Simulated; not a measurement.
# Te2Au2Rb2, r2SCAN: a self-consistent calculation at fixed positions

Program: an electronic-structure code (development build), plane waves with its own PAW datasets. The cell matches entry 1510283 of the Crystallography Open Database, at 1.003 times its volume per atom.

## Input

Lengths are in Å, energies in eV and positions fractional. Keys for the starting density, mixing and convergence are left out.

```yaml
crystal:
  lattice:
    - [5.94216, 0.0, 0.0]
    - [0.0, 5.08327, 0.0]
    - [0.0, 0.0, 7.212477]
  atoms:
    - { symbol: Te, position: [0.25, 0.0, 0.2965] }
    - { symbol: Te, position: [0.75, 0.0, 0.7035] }
    - { symbol: Au, position: [0.0, 0.0, 0.0] }
    - { symbol: Au, position: [0.5, 0.0, 0.0] }
    - { symbol: Rb, position: [0.25, 0.5, 0.7073] }
    - { symbol: Rb, position: [0.75, 0.5, 0.2927] }
kpoints:
  mp_grid: { grid: [3, 4, 3], shift: [0.5, 0.5, 0.5] }
magnetization:
  spin_polarized: false
scf:
  occupations: { method: fermi_dirac }
  lower_state_search: "off"
hamiltonian:
  pseudopotentials: { kind: paw }
  xc: r2scan
basis:
  ecutwfc: 500
```

## Result

- Free energy: -46877.4083 eV per cell, -7812.9014 eV per atom (its zero depends on the PAW datasets)
- Energy extrapolated to zero smearing: -46877.4083 eV per cell
- Valence electrons: 88
- k-points at the start of the run: 8
- Spin: not polarised

Electrons near each atom are the smooth valence density's integral over a sphere (radii in Å: Te 1.40, Au 1.40, Rb 1.40). The spheres may overlap, only waves up to 11 Å⁻¹ are summed, and the values aren't ionic charges.

| Atom | Electrons |
|---|---|
| Te 1 | 14.20 |
| Te 2 | 14.20 |
| Au 3 | 17.92 |
| Au 4 | 17.92 |
| Rb 5 | 7.45 |
| Rb 6 | 7.45 |

Long-wave Fourier components of the smooth valence density, as its integral over the cell times exp(-iG·r), in electrons:

| h k l | d, Å | Re | Im |
|---|---|---|---|
| 0 0 1 | 7.213 | 22.4 | 0.00 |
| 0 1 0 | 5.083 | 44.8 | 0.00 |
| 1 0 1 | 4.586 | -12.1 | 0.00 |
| 1 0 -1 | 4.586 | 12.1 | 0.00 |
| 0 1 1 | 4.155 | 25.4 | 0.00 |
| 0 1 -1 | 4.155 | 25.4 | 0.00 |
| 0 0 2 | 3.606 | -0.07 | 0.00 |
| 1 1 1 | 3.405 | -29.1 | 0.00 |
| 1 1 -1 | 3.405 | 29.1 | 0.00 |
| 1 -1 1 | 3.405 | -29.1 | 0.00 |
| 1 -1 -1 | 3.405 | 29.1 | 0.00 |
| 1 0 2 | 3.083 | 6.37 | 0.00 |
| 1 0 -2 | 3.083 | -6.37 | 0.00 |
| 2 0 0 | 2.971 | -3.63 | 0.00 |

This state isn't known to be the ground state.
